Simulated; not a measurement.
# Cd4Zn4Sb4, PBE: a self-consistent calculation at fixed positions

Program: an electronic-structure code (development build), plane waves with its own PAW datasets. The cell is a known structure type with other elements put in, then strained and with its atoms displaced. It was generated, and needn't be a real material.

## Input

Lengths are in Å, energies in eV and positions fractional. Keys for the starting density, mixing and convergence are left out.

```yaml
crystal:
  lattice:
    - [7.775756, -0.035574, -0.05269]
    - [-0.021252, 4.614644, -0.003522]
    - [-0.054861, -0.006138, 8.114515]
  atoms:
    - { symbol: Cd, position: [0.823353, 0.744288, 0.405588] }
    - { symbol: Cd, position: [0.651224, 0.255456, 0.888742] }
    - { symbol: Cd, position: [0.335822, 0.720544, 0.106892] }
    - { symbol: Cd, position: [0.158083, 0.264269, 0.593777] }
    - { symbol: Zn, position: [0.52776, 0.767712, 0.671346] }
    - { symbol: Zn, position: [0.991946, 0.250948, 0.183587] }
    - { symbol: Zn, position: [0.971167, 0.756591, 0.830039] }
    - { symbol: Zn, position: [0.511141, 0.234867, 0.336557] }
    - { symbol: Sb, position: [0.663147, 0.774549, 0.062402] }
    - { symbol: Sb, position: [0.797907, 0.249833, 0.582526] }
    - { symbol: Sb, position: [0.207247, 0.790237, 0.422478] }
    - { symbol: Sb, position: [0.316099, 0.2557, 0.888272] }
kpoints:
  mp_grid: { grid: [3, 4, 3], shift: [0.5, 0.5, 0.5] }
magnetization:
  spin_polarized: false
scf:
  occupations: { method: fermi_dirac }
  lower_state_search: "off"
hamiltonian:
  pseudopotentials: { kind: paw }
  xc: pbe
basis:
  ecutwfc: 420
```

## Result

- Free energy: -72227.5496 eV per cell, -6018.9625 eV per atom (its zero depends on the PAW datasets)
- Energy extrapolated to zero smearing: -72227.4405 eV per cell
- Valence electrons: 188
- k-points at the start of the run: 18
- Spin: not polarised

Electrons near each atom are the smooth valence density's integral over a sphere (radii in Å: Cd 1.40, Zn 1.40, Sb 1.40). The spheres may overlap, only waves up to 11 Å⁻¹ are summed, and the values aren't ionic charges.

| Atom | Electrons |
|---|---|
| Cd 1 | 18.80 |
| Cd 2 | 18.98 |
| Cd 3 | 18.86 |
| Cd 4 | 18.91 |
| Zn 5 | 10.94 |
| Zn 6 | 10.85 |
| Zn 7 | 10.88 |
| Zn 8 | 10.90 |
| Sb 9 | 13.20 |
| Sb 10 | 13.21 |
| Sb 11 | 13.16 |
| Sb 12 | 13.17 |

Long-wave Fourier components of the smooth valence density, as its integral over the cell times exp(-iG·r), in electrons:

| h k l | d, Å | Re | Im |
|---|---|---|---|
| 0 0 1 | 8.114 | -4.16 | 4.18 |
| 1 0 0 | 7.775 | -6.86 | 4.58 |
| 1 0 -1 | 5.652 | -21.8 | 0.84 |
| 1 0 1 | 5.576 | -29.4 | -1.54 |
| 0 1 0 | 4.614 | 1.03 | -0.76 |
| 0 0 2 | 4.057 | 18.0 | 4.40 |
| 0 1 -1 | 4.014 | -27.9 | 3.59 |
| 0 1 1 | 4.008 | 21.8 | 2.37 |
| 1 -1 0 | 3.984 | 1.13 | 4.20 |
| 1 1 0 | 3.952 | -2.78 | 0.21 |
| 2 0 0 | 3.888 | -21.4 | -4.07 |
| 1 0 -2 | 3.617 | 16.2 | 3.99 |
| 1 -1 -1 | 3.584 | -11.0 | -1.26 |
| 1 0 2 | 3.577 | -17.7 | -1.77 |

This state isn't known to be the ground state.
